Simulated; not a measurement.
# Ni4B4Ti4, a composed functional: a self-consistent calculation at fixed positions

Program: an electronic-structure code (development build), plane waves with its own PAW datasets. The cell is a known structure type with other elements put in, at an estimated volume. It was generated, and needn't be a real material.

## Input

Lengths are in Å, energies in eV and positions fractional. Keys for the starting density, mixing and convergence are left out.

```yaml
crystal:
  lattice:
    - [5.636654, 0.0, 0.0]
    - [0.0, 6.433233, 0.0]
    - [0.0, 0.0, 3.364354]
  atoms:
    - { symbol: Ni, position: [0.142, 0.5609, 0.25] }
    - { symbol: Ni, position: [0.858, 0.4391, 0.75] }
    - { symbol: Ni, position: [0.642, 0.9391, 0.25] }
    - { symbol: Ni, position: [0.358, 0.0609, 0.75] }
    - { symbol: B, position: [0.7651, 0.6229, 0.25] }
    - { symbol: B, position: [0.2349, 0.3771, 0.75] }
    - { symbol: B, position: [0.2651, 0.8771, 0.25] }
    - { symbol: B, position: [0.7349, 0.1229, 0.75] }
    - { symbol: Ti, position: [0.0212, 0.1803, 0.25] }
    - { symbol: Ti, position: [0.9788, 0.8197, 0.75] }
    - { symbol: Ti, position: [0.5212, 0.3197, 0.25] }
    - { symbol: Ti, position: [0.4788, 0.6803, 0.75] }
kpoints:
  mp_grid: { grid: [3, 3, 5], shift: [0.5, 0.0, 0.5] }
magnetization:
  spin_polarized: false
scf:
  occupations: { method: gaussian, width: 0.049 }
  lower_state_search: "off"
hamiltonian:
  pseudopotentials: { kind: paw }
  xc: { exchange: { slater: 0.37, pbe: 0.63 }, correlation: lda }
basis:
  ecutwfc: 420
```

## Result

- Free energy: -33951.6663 eV per cell, -2829.3055 eV per atom (its zero depends on the PAW datasets)
- Energy extrapolated to zero smearing: -33951.6614 eV per cell
- Valence electrons: 132
- k-points at the start of the run: 12
- Spin: not polarised

Electrons near each atom are the smooth valence density's integral over a sphere (radii in Å: Ni 1.38, B 1.15, Ti 1.40). The spheres may overlap, only waves up to 11 Å⁻¹ are summed, and the values aren't ionic charges.

| Atom | Electrons |
|---|---|
| Ni 1 | 18.44 |
| Ni 2 | 18.44 |
| Ni 3 | 18.44 |
| Ni 4 | 18.44 |
| B 5 | 3.05 |
| B 6 | 3.05 |
| B 7 | 3.05 |
| B 8 | 3.05 |
| Ti 9 | 11.35 |
| Ti 10 | 11.35 |
| Ti 11 | 11.35 |
| Ti 12 | 11.35 |

Long-wave Fourier components of the smooth valence density, as its integral over the cell times exp(-iG·r), in electrons:

| h k l | d, Å | Re | Im |
|---|---|---|---|
| 1 1 0 | 4.239 | -21.2 | 0.00 |
| 1 -1 0 | 4.239 | -21.2 | 0.00 |
| 0 2 0 | 3.217 | 21.0 | 0.00 |
| 0 1 1 | 2.981 | -2.10 | 0.00 |
| 0 1 -1 | 2.981 | 2.10 | 0.00 |
| 2 0 0 | 2.818 | 10.5 | 0.00 |
| 1 2 0 | 2.794 | -26.0 | 0.00 |
| 1 -2 0 | 2.794 | 26.0 | 0.00 |
| 1 1 1 | 2.635 | 32.0 | 0.00 |
| 1 1 -1 | 2.635 | -32.0 | 0.00 |
| 1 -1 1 | 2.635 | 32.0 | 0.00 |
| 1 -1 -1 | 2.635 | -32.0 | 0.00 |
| 2 1 0 | 2.582 | 11.7 | 0.00 |
| 2 -1 0 | 2.582 | -11.7 | 0.00 |

This state isn't known to be the ground state.
